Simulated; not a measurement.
# Te12Cr4Ge4, PBE: a self-consistent calculation at fixed positions

Program: an electronic-structure code (development build), plane waves with its own PAW datasets. The cell is a slab in vacuum. It was generated, and needn't be a real material.

## Input

Lengths are in Å, energies in eV and positions fractional. Keys for the starting density, mixing and convergence are left out.

```yaml
crystal:
  lattice:
    - [6.503201, 0.0, 0.0]
    - [-3.373867, 5.637088, 0.0]
    - [0.0, 0.0, 21.091854]
  atoms:
    - { symbol: Te, position: [0.859095, 0.822492, 0.079414] }
    - { symbol: Te, position: [0.511385, 0.140445, 0.39714] }
    - { symbol: Te, position: [0.234236, 0.575801, 0.071688] }
    - { symbol: Te, position: [0.908817, 0.866927, 0.41057] }
    - { symbol: Te, position: [0.471632, 0.162123, 0.072669] }
    - { symbol: Te, position: [0.141714, 0.464859, 0.390815] }
    - { symbol: Te, position: [0.84461, 0.535082, 0.23889] }
    - { symbol: Te, position: [0.540934, 0.865135, 0.551011] }
    - { symbol: Te, position: [0.455386, 0.776943, 0.251388] }
    - { symbol: Te, position: [0.148266, 0.145252, 0.556638] }
    - { symbol: Te, position: [0.266479, 0.195975, 0.244841] }
    - { symbol: Te, position: [0.914206, 0.482747, 0.556441] }
    - { symbol: Cr, position: [0.226444, 0.85346, 0.154681] }
    - { symbol: Cr, position: [0.890303, 0.171806, 0.475449] }
    - { symbol: Cr, position: [0.557465, 0.482773, 0.139875] }
    - { symbol: Cr, position: [0.194776, 0.807078, 0.471644] }
    - { symbol: Ge, position: [0.871825, 0.184988, 0.213611] }
    - { symbol: Ge, position: [0.556233, 0.494311, 0.536885] }
    - { symbol: Ge, position: [0.869457, 0.158505, 0.10385] }
    - { symbol: Ge, position: [0.561682, 0.514865, 0.422786] }
kpoints:
  mp_grid: { grid: [3, 3, 1], shift: [0.0, 0.0, 0.0] }
magnetization:
  spin_polarized: false
scf:
  occupations: { method: cold, width: 0.1306 }
  lower_state_search: "off"
hamiltonian:
  pseudopotentials: { kind: paw }
  xc: pbe
basis:
  ecutwfc: 420
```

## Result

- Free energy: -114442.9812 eV per cell, -5722.1491 eV per atom (its zero depends on the PAW datasets)
- Energy extrapolated to zero smearing: -114442.9704 eV per cell
- Valence electrons: 304
- k-points at the start of the run: 5
- Spin: not polarised

Electrons near each atom are the smooth valence density's integral over a sphere (radii in Å: Te 1.40, Cr 1.40, Ge 1.40). The spheres may overlap, only waves up to 11 Å⁻¹ are summed, and the values aren't ionic charges.

| Atom | Electrons |
|---|---|
| Te 1 | 14.42 |
| Te 2 | 14.26 |
| Te 3 | 14.16 |
| Te 4 | 14.46 |
| Te 5 | 14.30 |
| Te 6 | 14.18 |
| Te 7 | 14.18 |
| Te 8 | 14.21 |
| Te 9 | 14.02 |
| Te 10 | 14.23 |
| Te 11 | 14.08 |
| Te 12 | 14.26 |
| Cr 13 | 13.36 |
| Cr 14 | 13.70 |
| Cr 15 | 13.51 |
| Cr 16 | 13.46 |
| Ge 17 | 13.13 |
| Ge 18 | 13.34 |
| Ge 19 | 13.39 |
| Ge 20 | 13.48 |

Long-wave Fourier components of the smooth valence density, as the integral over the cell of the density times exp(-iG·r), in electrons:

| h k l | d, Å | Re | Im |
|---|---|---|---|
| 0 0 1 | 21.092 | -61.3 | -133 |
| 0 0 2 | 10.546 | 59.6 | -56.0 |
| 0 0 3 | 7.031 | -76.2 | -31.0 |
| 1 -1 0 | 5.686 | 1.17 | -0.73 |
| 0 1 0 | 5.637 | -4.73 | -6.82 |
| 1 0 0 | 5.580 | 0.68 | 1.24 |
| 1 -1 1 | 5.490 | -8.38 | 0.67 |
| 1 -1 -1 | 5.490 | -1.57 | -5.12 |
| 0 1 1 | 5.446 | 3.56 | 2.74 |
| 0 1 -1 | 5.446 | 11.6 | 1.44 |
| 1 0 1 | 5.394 | -5.69 | -0.86 |
| 1 0 -1 | 5.394 | -1.89 | -4.36 |
| 0 0 4 | 5.273 | 1.91 | -16.1 |
| 1 -1 2 | 5.005 | 7.31 | 2.97 |

This state isn't known to be the ground state. Spin polarisation was switched off, and a magnetic state may lie much lower.
